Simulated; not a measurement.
# O2HgCs2, a composed functional: a self-consistent calculation at fixed positions

Program: an electronic-structure code (development build), plane waves with its own PAW datasets. The cell matches entry 1537428 of the Crystallography Open Database, at 1.023 times its volume per atom.

## Input

Lengths are in Å, energies in eV and positions fractional. Keys for the starting density, mixing and convergence are left out.

```yaml
crystal:
  lattice:
    - [-2.19142455, 2.19142455, 7.30978625]
    - [2.19142455, -2.19142455, 7.30978625]
    - [2.19142455, 2.19142455, -7.30978625]
  atoms:
    - { symbol: O, position: [0.136, 0.136, 0.0] }
    - { symbol: O, position: [0.864, 0.864, 0.0] }
    - { symbol: Hg, position: [0.0, 0.0, 0.0] }
    - { symbol: Cs, position: [0.343, 0.343, 0.0] }
    - { symbol: Cs, position: [0.657, 0.657, 0.0] }
kpoints:
  mp_grid: { grid: [4, 4, 6], shift: [0.0, 0.0, 0.5] }
magnetization:
  spin_polarized: false
scf:
  occupations: { method: fermi_dirac }
  lower_state_search: "off"
hamiltonian:
  pseudopotentials: { kind: paw }
  xc: { exchange: { rpw86: 0.8, slater: 0.2 }, correlation: vwn5 }
basis:
  ecutwfc: 420
```

## Result

- Free energy: -26514.8263 eV per cell, -5302.9653 eV per atom (its zero depends on the PAW datasets)
- Energy extrapolated to zero smearing: -26514.8263 eV per cell
- Valence electrons: 50
- k-points at the start of the run: 30
- Spin: not polarised

Electrons near each atom are the smooth valence density's integral over a sphere (radii in Å: O 0.95, Hg 1.40, Cs 1.40). The spheres may overlap, only waves up to 11 Å⁻¹ are summed, and the values aren't ionic charges.

| Atom | Electrons |
|---|---|
| O 1 | 5.58 |
| O 2 | 5.58 |
| Hg 3 | 18.82 |
| Cs 4 | 6.70 |
| Cs 5 | 6.70 |

Long-wave Fourier components of the smooth valence density, as its integral over the cell times exp(-iG·r), in electrons:

| h k l | d, Å | Re | Im |
|---|---|---|---|
| 1 1 -1 | 7.310 | 10.8 | 0.00 |
| 0 1 0 | 4.198 | 17.0 | 0.00 |
| 0 1 -1 | 4.198 | 17.0 | 0.00 |
| 1 0 0 | 4.198 | 17.0 | 0.00 |
| 1 0 -1 | 4.198 | 17.0 | 0.00 |
| 2 2 -2 | 3.655 | -1.57 | 0.00 |
| 1 2 -2 | 3.259 | 12.1 | 0.00 |
| 1 2 -1 | 3.259 | 12.1 | 0.00 |
| 2 1 -2 | 3.259 | 12.1 | 0.00 |
| 2 1 -1 | 3.259 | 12.1 | 0.00 |
| 0 0 1 | 3.099 | 28.4 | 0.00 |
| 1 -1 0 | 3.099 | 28.4 | 0.00 |
| 0 2 -1 | 2.853 | 8.56 | 0.00 |
| 1 1 0 | 2.853 | 8.56 | 0.00 |

This state isn't known to be the ground state.
